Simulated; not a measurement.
# K2AuO2Cl4, r2SCAN: a self-consistent calculation at fixed positions

Program: an electronic-structure code (development build), plane waves with its own PAW datasets. The cell is a known structure type with other elements put in, then strained and with its atoms displaced. It was generated, and needn't be a real material.

## Input

Lengths are in Å, energies in eV and positions fractional. Keys for the starting density, mixing and convergence are left out.

```yaml
crystal:
  lattice:
    - [-3.703965, 3.641306, 4.677658]
    - [3.560864, -3.542854, 4.484707]
    - [3.737441, 3.576329, -4.599015]
  atoms:
    - { symbol: K, position: [0.743895, 0.258461, 0.49663] }
    - { symbol: K, position: [0.24412, 0.741604, 0.498483] }
    - { symbol: Au, position: [0.013953, 0.008724, 0.012032] }
    - { symbol: O, position: [0.196395, 0.191061, 0.990985] }
    - { symbol: O, position: [0.804744, 0.804913, 0.001175] }
    - { symbol: Cl, position: [0.247091, 0.242281, 0.481283] }
    - { symbol: Cl, position: [0.232603, 0.755855, 0.994831] }
    - { symbol: Cl, position: [0.753053, 0.761711, 0.514572] }
    - { symbol: Cl, position: [0.758654, 0.23997, 0.00204] }
kpoints:
  mp_grid: { grid: [3, 3, 4], shift: [0.0, 0.0, 0.0] }
magnetization:
  spin_polarized: false
scf:
  occupations: { method: tetrahedron }
  lower_state_search: "off"
hamiltonian:
  pseudopotentials: { kind: paw }
  xc: r2scan
basis:
  ecutwfc: 500
```

## Result

- Free energy: -21720.3953 eV per cell, -2413.3773 eV per atom (its zero depends on the PAW datasets)
- Valence electrons: 77
- k-points at the start of the run: 19
- Spin: not polarised

Electrons near each atom are the smooth valence density's integral over a sphere (radii in Å: K 1.40, Au 1.40, O 0.95, Cl 1.28). The spheres may overlap, only waves up to 11 Å⁻¹ are summed, and the values aren't ionic charges.

| Atom | Electrons |
|---|---|
| K 1 | 7.78 |
| K 2 | 7.78 |
| Au 3 | 18.56 |
| O 4 | 5.60 |
| O 5 | 5.52 |
| Cl 6 | 6.18 |
| Cl 7 | 6.18 |
| Cl 8 | 6.14 |
| Cl 9 | 6.15 |

Long-wave Fourier components of the smooth valence density, as its integral over the cell times exp(-iG·r), in electrons:

| h k l | d, Å | Re | Im |
|---|---|---|---|
| 1 0 -1 | 5.795 | 21.2 | -0.29 |
| 1 0 0 | 5.729 | 20.9 | -1.34 |
| 0 1 0 | 5.621 | 20.4 | -0.81 |
| 0 1 -1 | 5.609 | 21.7 | 0.24 |
| 0 0 1 | 5.155 | 12.6 | -1.16 |
| 1 -1 0 | 5.106 | 12.7 | -1.24 |
| 1 1 -1 | 4.579 | 14.1 | -1.11 |
| 1 -1 -1 | 3.648 | 17.2 | 0.40 |
| 1 -1 1 | 3.608 | 17.0 | -1.15 |
| 2 0 -1 | 3.474 | 16.3 | -0.84 |
| 1 1 -2 | 3.435 | 16.2 | 1.01 |
| 1 1 0 | 3.412 | 16.2 | -1.03 |
| 0 2 -1 | 3.347 | 16.0 | -1.03 |
| 1 0 -2 | 3.096 | 13.1 | 0.65 |

This state isn't known to be the ground state.
